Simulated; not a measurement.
# O6CoReSr2, r2SCAN +U: a self-consistent calculation at fixed positions

Program: an electronic-structure code (development build), plane waves with its own PAW datasets. The cell is strained, with displaced atoms. It was generated, and needn't be a real material.

## Input

Lengths are in Å, energies in eV and positions fractional. Keys for the starting density, mixing and convergence are left out.

```yaml
crystal:
  lattice:
    - [0.014688, 5.736701, 0.012529]
    - [5.702081, 0.014688, 0.004109]
    - [2.855448, 2.86674, -4.096533]
  atoms:
    - { symbol: O, position: [0.23631, 0.290398, 0.988535] }
    - { symbol: O, position: [0.297719, 0.780466, 0.981458] }
    - { symbol: O, position: [0.761282, 0.702387, 0.012399] }
    - { symbol: O, position: [0.711913, 0.245188, 0.994315] }
    - { symbol: Co, position: [0.998918, 0.028511, 0.979075] }
    - { symbol: Re, position: [0.506389, 0.502752, 0.994513] }
    - { symbol: Sr, position: [0.738942, 0.239182, 0.509078] }
    - { symbol: Sr, position: [0.259764, 0.748015, 0.502166] }
    - { symbol: O, position: [0.262023, 0.265515, 0.464654] }
    - { symbol: O, position: [0.7412, 0.741496, 0.508393] }
  symmetry: { detect: false, time_reversal: true }
kpoints:
  mp_grid: { grid: [4, 4, 5], shift: [0.0, 0.0, 0.5] }
magnetization:
  spin_polarized: true
scf:
  occupations: { method: fermi_dirac }
  lower_state_search: "off"
hamiltonian:
  pseudopotentials: { kind: paw }
  xc: r2scan
  hubbard:
    projectors: all-electron-ortho-atomic
    sites: [{ species: Co, l: d, u_eff: 1.5 }]
basis:
  ecutwfc: 500
```

## Result

- Free energy: -26540.9379 eV per cell, -2654.0938 eV per atom (its zero depends on the PAW datasets)
- Energy extrapolated to zero smearing: -26540.8903 eV per cell
- Valence electrons: 88
- k-points at the start of the run: 42
- Spin: collinear
- Total spin moment of the cell: about 2.0 μB

Electrons near each atom are the smooth valence density's integral over a sphere (radii in Å: O 0.95, Co 1.39, Re 1.40, Sr 1.40). The spheres may overlap, only waves up to 11 Å⁻¹ are summed, and the values aren't ionic charges. The spin moments are the program's own, from other spheres that don't overlap.

| Atom | Electrons | Spin moment, μB |
|---|---|---|
| O 1 | 5.72 | 0.03 |
| O 2 | 5.70 | 0.02 |
| O 3 | 5.73 | 0.00 |
| O 4 | 5.78 | 0.03 |
| Co 5 | 16.28 | 2.57 |
| Re 6 | 14.39 | -0.41 |
| Sr 7 | 7.97 | 0.00 |
| Sr 8 | 7.97 | -0.01 |
| O 9 | 5.74 | 0.01 |
| O 10 | 5.70 | 0.01 |

Eigenvalues of the Hubbard occupation matrices (spin up; spin down):

- Co 5 3d: 0.99 0.99 0.99 0.99 1.00; 0.10 0.11 0.13 0.97 0.97

Long-wave Fourier components of the smooth valence density, as its integral over the cell times exp(-iG·r), in electrons:

| h k l | d, Å | Re | Im |
|---|---|---|---|
| 1 0 0 | 4.712 | -0.19 | 0.61 |
| 1 0 1 | 4.693 | 2.37 | 1.80 |
| 0 1 0 | 4.686 | 1.05 | -2.50 |
| 0 1 1 | 4.680 | 1.30 | -0.97 |
| 0 0 1 | 4.105 | 22.3 | 2.53 |
| 1 1 1 | 4.054 | 21.7 | -1.01 |
| 1 -1 0 | 4.034 | 21.6 | 2.26 |
| 1 1 0 | 2.890 | 19.1 | -3.05 |
| 1 -1 -1 | 2.880 | 19.6 | 0.98 |
| 1 1 2 | 2.879 | 19.4 | -0.12 |
| 1 -1 1 | 2.874 | 18.5 | 1.18 |
| 2 0 1 | 2.868 | 20.8 | 1.51 |
| 0 2 1 | 2.851 | 20.4 | -1.58 |
| 1 0 -1 | 2.474 | 4.59 | -0.77 |

This state isn't known to be the ground state.
